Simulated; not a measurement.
# HgClO2H4, LC-ωPBE: a self-consistent calculation at fixed positions

Program: an electronic-structure code (development build), plane waves with its own PAW datasets. The system is an isolated atom, molecule or cluster in a periodic box.

## Input

Lengths are in Å, energies in eV and positions fractional. Keys for the starting density, mixing and convergence are left out.

```yaml
crystal:
  lattice:
    - [11.466834, 0.0, 0.0]
    - [0.0, 12.584938, 0.0]
    - [0.0, 0.0, 11.347676]
  atoms:
    - { symbol: Hg, position: [0.496951607, 0.496984046, 0.513201289] }
    - { symbol: Cl, position: [0.350200179, 0.499201489, 0.646122477] }
    - { symbol: O, position: [0.536652357, 0.370394783, 0.42750715] }
    - { symbol: H, position: [0.592444294, 0.319086776, 0.449196112] }
    - { symbol: H, position: [0.50214398, 0.345415641, 0.353877523] }
    - { symbol: O, position: [0.579786127, 0.62860455, 0.478614565] }
    - { symbol: H, position: [0.649799821, 0.65211593, 0.5127071] }
    - { symbol: H, position: [0.555263591, 0.680913224, 0.416228292] }
kpoints:
  mp_grid: { grid: [1, 1, 1], shift: [0, 0, 0] }
magnetization:
  spin_polarized: false
scf:
  occupations: { method: cold, width: 0.0163 }
hamiltonian:
  pseudopotentials: { kind: paw }
  xc: lc_wpbe
total_charge: 1
basis:
  ecutwfc: 420
```

## Result

- Free energy: -16078.2284 eV per cell, -2009.7786 eV per atom (its zero depends on the PAW datasets)
- Valence electrons: 42
- k-points at the start of the run: 1
- Spin: not polarised

Electrons near each atom are the smooth valence density's integral over a sphere (radii in Å: Hg 1.40, Cl 1.28, O 0.95, H 0.66). The spheres may overlap, only waves up to 11 Å⁻¹ are summed, and the values aren't ionic charges.

| Atom | Electrons |
|---|---|
| Hg 1 | 19.03 |
| Cl 2 | 6.26 |
| O 3 | 6.13 |
| H 4 | 1.10 |
| H 5 | 1.00 |
| O 6 | 6.09 |
| H 7 | 1.10 |
| H 8 | 0.92 |

Long-wave Fourier components of the smooth valence density, as its integral over the cell times exp(-iG·r), in electrons:

| h k l | d, Å | Re | Im |
|---|---|---|---|
| 0 1 0 | 12.585 | -35.7 | -0.42 |
| 1 0 0 | 11.467 | -36.5 | -0.51 |
| 0 0 1 | 11.348 | -36.8 | 2.55 |
| 1 1 0 | 8.476 | 29.5 | 3.17 |
| 1 -1 0 | 8.476 | 32.4 | 1.25 |
| 0 1 1 | 8.428 | 29.6 | -4.07 |
| 0 1 -1 | 8.428 | 32.8 | 3.74 |
| 1 0 1 | 8.066 | 38.3 | -1.93 |
| 1 0 -1 | 8.066 | 27.3 | -1.04 |
| 1 1 1 | 6.791 | -29.6 | 0.99 |
| 1 1 -1 | 6.791 | -23.1 | -2.15 |
| 1 -1 1 | 6.791 | -35.8 | 2.21 |
| 1 -1 -1 | 6.791 | -22.8 | -1.80 |
| 0 2 0 | 6.293 | 21.7 | 0.71 |

This state isn't known to be the ground state.
